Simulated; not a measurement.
# CaPt5, a composed functional: a self-consistent calculation at fixed positions

Program: an electronic-structure code (development build), plane waves with its own PAW datasets. The cell is a known structure type with other elements put in, then strained and with its atoms displaced. It was generated, and needn't be a real material.

## Input

Lengths are in Å, energies in eV and positions fractional. Keys for the starting density, mixing and convergence are left out.

```yaml
crystal:
  lattice:
    - [2.643131, 4.598359, -0.021957]
    - [-2.674016, 4.61619, -0.031875]
    - [0.008139, -0.025506, 4.280443]
  atoms:
    - { symbol: Ca, position: [0.002067, 0.968326, 0.000318] }
    - { symbol: Pt, position: [0.487968, 0.501179, 0.450829] }
    - { symbol: Pt, position: [0.504515, 0.020175, 0.494921] }
    - { symbol: Pt, position: [0.964109, 0.549371, 0.516337] }
    - { symbol: Pt, position: [0.290669, 0.370255, 0.948833] }
    - { symbol: Pt, position: [0.672672, 0.663763, 0.944507] }
kpoints:
  mp_grid: { grid: [2, 2, 3], shift: [0, 0, 0] }
magnetization:
  spin_polarized: false
scf:
  occupations: { method: fermi_dirac }
hamiltonian:
  pseudopotentials: { kind: paw }
  xc:
    exchange: pbe
    correlation: pbe
    exx: [{ coeff: 0.23, omega: 0.661 }, { coeff: 0.082 }]
basis:
  ecutwfc: 420
```

## Result

The hybrid ran on the mesh above. Its free energy and density were then corrected to a 4×4×4 mesh, by adding the change that a PBE run showed between the two meshes.

- Free energy: -64439.2922 eV per cell, -10739.8820 eV per atom (its zero depends on the PAW datasets)
- Valence electrons: 100
- k-points at the start of the run: 8
- Spin: not polarised

Electrons near each atom are the smooth valence density's integral over a sphere (radii in Å: Ca 1.40, Pt 1.40). The spheres may overlap, only waves up to 11 Å⁻¹ are summed, and the values aren't ionic charges.

| Atom | Electrons |
|---|---|
| Ca 1 | 8.48 |
| Pt 2 | 17.25 |
| Pt 3 | 17.29 |
| Pt 4 | 17.57 |
| Pt 5 | 17.34 |
| Pt 6 | 17.39 |

Long-wave Fourier components of the smooth valence density, as its integral over the cell times exp(-iG·r), in electrons:

| h k l | d, Å | Re | Im |
|---|---|---|---|
| 0 1 0 | 4.619 | -23.8 | 6.03 |
| 1 1 0 | 4.607 | -21.9 | 5.70 |
| 1 0 0 | 4.592 | -17.6 | 1.22 |
| 0 0 1 | 4.280 | -7.41 | 5.88 |
| 1 1 -1 | 3.154 | 5.62 | 5.84 |
| 0 1 -1 | 3.154 | 4.16 | 2.90 |
| 1 0 -1 | 3.135 | 9.65 | -5.28 |
| 1 0 1 | 3.127 | 8.69 | -0.91 |
| 0 1 1 | 3.125 | 1.96 | -2.11 |
| 1 1 1 | 3.118 | 6.51 | -10.4 |
| 1 2 0 | 2.667 | 13.5 | -1.60 |
| 1 -1 0 | 2.659 | 14.4 | -2.06 |
| 2 1 0 | 2.652 | 13.9 | -1.31 |
| 0 2 0 | 2.309 | 21.9 | -4.19 |

This state isn't known to be the ground state.
